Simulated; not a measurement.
# Cd2Au2S4Cs2, a composed functional: a self-consistent calculation at fixed positions

Program: an electronic-structure code (development build), plane waves with its own PAW datasets. The cell is a known structure type with other elements put in, at an estimated volume, with no exact symmetry. It was generated, and needn't be a real material.

## Input

Lengths are in Å, energies in eV and positions fractional. Keys for the starting density, mixing and convergence are left out.

```yaml
crystal:
  lattice:
    - [6.78974029, 0.02677162, -0.00411466]
    - [3.36629208, -7.06453621, 0.09191959]
    - [0.00377285, 0.08072922, -5.99571713]
  atoms:
    - { symbol: Cd, position: [0.772364, 0.987241, 0.499059] }
    - { symbol: Cd, position: [0.258424, 0.008146, 0.515416] }
    - { symbol: Au, position: [0.518643, 0.995644, 0.024122] }
    - { symbol: Au, position: [0.994529, 0.987778, 0.007071] }
    - { symbol: S, position: [0.606942, 0.782328, 0.722906] }
    - { symbol: S, position: [0.899202, 0.210519, 0.705948] }
    - { symbol: S, position: [0.38339, 0.22802, 0.288855] }
    - { symbol: S, position: [0.111308, 0.7871, 0.278295] }
    - { symbol: Cs, position: [0.243846, 0.519404, 0.774545] }
    - { symbol: Cs, position: [0.759016, 0.486743, 0.235804] }
kpoints:
  mp_grid: { grid: [3, 3, 3], shift: [0.0, 0.5, 0.0] }
magnetization:
  spin_polarized: false
scf:
  occupations: { method: fermi_dirac }
  lower_state_search: "off"
hamiltonian:
  pseudopotentials: { kind: paw }
  xc: { exchange: r2scan, correlation: pbe }
basis:
  ecutwfc: 500
```

## Result

- Free energy: -57862.1377 eV per cell, -5786.2138 eV per atom (its zero depends on the PAW datasets)
- Energy extrapolated to zero smearing: -57862.1377 eV per cell
- Valence electrons: 120
- k-points at the start of the run: 14
- Spin: not polarised

Electrons near each atom are the smooth valence density's integral over a sphere (radii in Å: Cd 1.40, Au 1.40, S 1.32, Cs 1.40). The spheres may overlap, only waves up to 11 Å⁻¹ are summed, and the values aren't ionic charges.

| Atom | Electrons |
|---|---|
| Cd 1 | 18.65 |
| Cd 2 | 18.67 |
| Au 3 | 17.99 |
| Au 4 | 18.00 |
| S 5 | 5.40 |
| S 6 | 5.40 |
| S 7 | 5.44 |
| S 8 | 5.55 |
| Cs 9 | 6.69 |
| Cs 10 | 6.69 |

Long-wave Fourier components of the smooth valence density, as its integral over the cell times exp(-iG·r), in electrons:

| h k l | d, Å | Re | Im |
|---|---|---|---|
| 0 1 0 | 7.076 | 61.3 | 2.55 |
| 1 0 0 | 6.141 | 2.50 | 1.88 |
| 1 1 0 | 6.103 | 0.10 | 3.21 |
| 0 0 1 | 5.994 | -5.01 | -1.75 |
| 0 1 -1 | 4.635 | -3.49 | 3.02 |
| 0 1 1 | 4.514 | -5.60 | 0.79 |
| 1 0 1 | 4.316 | 0.39 | 3.25 |
| 1 1 -1 | 4.299 | -1.43 | 1.79 |
| 1 0 -1 | 4.263 | -2.91 | 0.71 |
| 1 1 1 | 4.254 | 2.90 | 4.66 |
| 1 -1 0 | 3.889 | 2.87 | 1.38 |
| 1 2 0 | 3.860 | -3.61 | 3.65 |
| 0 2 0 | 3.538 | 51.0 | 3.65 |
| 2 1 0 | 3.395 | 17.1 | 3.90 |

This state isn't known to be the ground state.
